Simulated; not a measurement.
# PtF6Zn, PBE: a self-consistent calculation at fixed positions

Program: an electronic-structure code (development build), plane waves with its own PAW datasets. The cell is a slab in vacuum. It was generated, and needn't be a real material.

## Input

Lengths are in Å, energies in eV and positions fractional. Keys for the starting density, mixing and convergence are left out.

```yaml
crystal:
  lattice:
    - [4.984575, 0.0, 0.0]
    - [0.725919, -7.511133, 0.0]
    - [0.0, 0.0, 10.378731]
  atoms:
    - { symbol: Pt, position: [0.895976, 0.096705, 0.045174] }
    - { symbol: F, position: [0.190442, 0.551349, 0.135649] }
    - { symbol: F, position: [0.785871, 0.328751, 0.05038] }
    - { symbol: F, position: [0.681225, 0.633135, 0.209725] }
    - { symbol: F, position: [0.079096, 0.1373, 0.198207] }
    - { symbol: F, position: [0.062372, 0.846323, 0.059804] }
    - { symbol: F, position: [0.611975, 0.021501, 0.152027] }
    - { symbol: Zn, position: [0.900351, 0.600311, 0.053388] }
kpoints:
  mp_grid: { grid: [4, 3, 1], shift: [0.5, 0.0, 0.0] }
magnetization:
  spin_polarized: false
scf:
  occupations: { method: fermi_dirac }
  lower_state_search: "off"
hamiltonian:
  pseudopotentials: { kind: paw }
  xc: pbe
basis:
  ecutwfc: 420
```

## Result

- Free energy: -20681.9691 eV per cell, -2585.2461 eV per atom (its zero depends on the PAW datasets)
- Energy extrapolated to zero smearing: -20681.8694 eV per cell
- Valence electrons: 72
- k-points at the start of the run: 6
- Spin: not polarised

Electrons near each atom are the smooth valence density's integral over a sphere (radii in Å: Pt 1.40, F 0.96, Zn 1.40). The spheres may overlap, only waves up to 11 Å⁻¹ are summed, and the values aren't ionic charges.

| Atom | Electrons |
|---|---|
| Pt 1 | 17.47 |
| F 2 | 6.70 |
| F 3 | 6.81 |
| F 4 | 6.54 |
| F 5 | 6.62 |
| F 6 | 6.68 |
| F 7 | 6.59 |
| Zn 8 | 11.89 |

Long-wave Fourier components of the smooth valence density, as its integral over the cell times exp(-iG·r), in electrons:

| h k l | d, Å | Re | Im |
|---|---|---|---|
| 0 0 1 | 10.379 | 52.2 | -37.7 |
| 0 1 0 | 7.511 | 5.01 | -1.85 |
| 0 1 1 | 6.085 | 5.18 | -3.84 |
| 0 1 -1 | 6.085 | 3.69 | -1.08 |
| 0 0 2 | 5.189 | 16.2 | -42.3 |
| 1 0 0 | 4.962 | 27.2 | 19.2 |
| 1 0 1 | 4.476 | 31.4 | 7.10 |
| 1 0 -1 | 4.476 | 17.6 | 24.5 |
| 1 1 0 | 4.336 | 8.29 | -0.91 |
| 0 1 2 | 4.269 | 2.95 | -5.06 |
| 0 1 -2 | 4.269 | 2.46 | -0.96 |
| 1 1 1 | 4.001 | 7.50 | 4.18 |
| 1 1 -1 | 4.001 | 12.7 | 2.38 |
| 1 -1 0 | 3.968 | -1.14 | 4.12 |

This state isn't known to be the ground state.
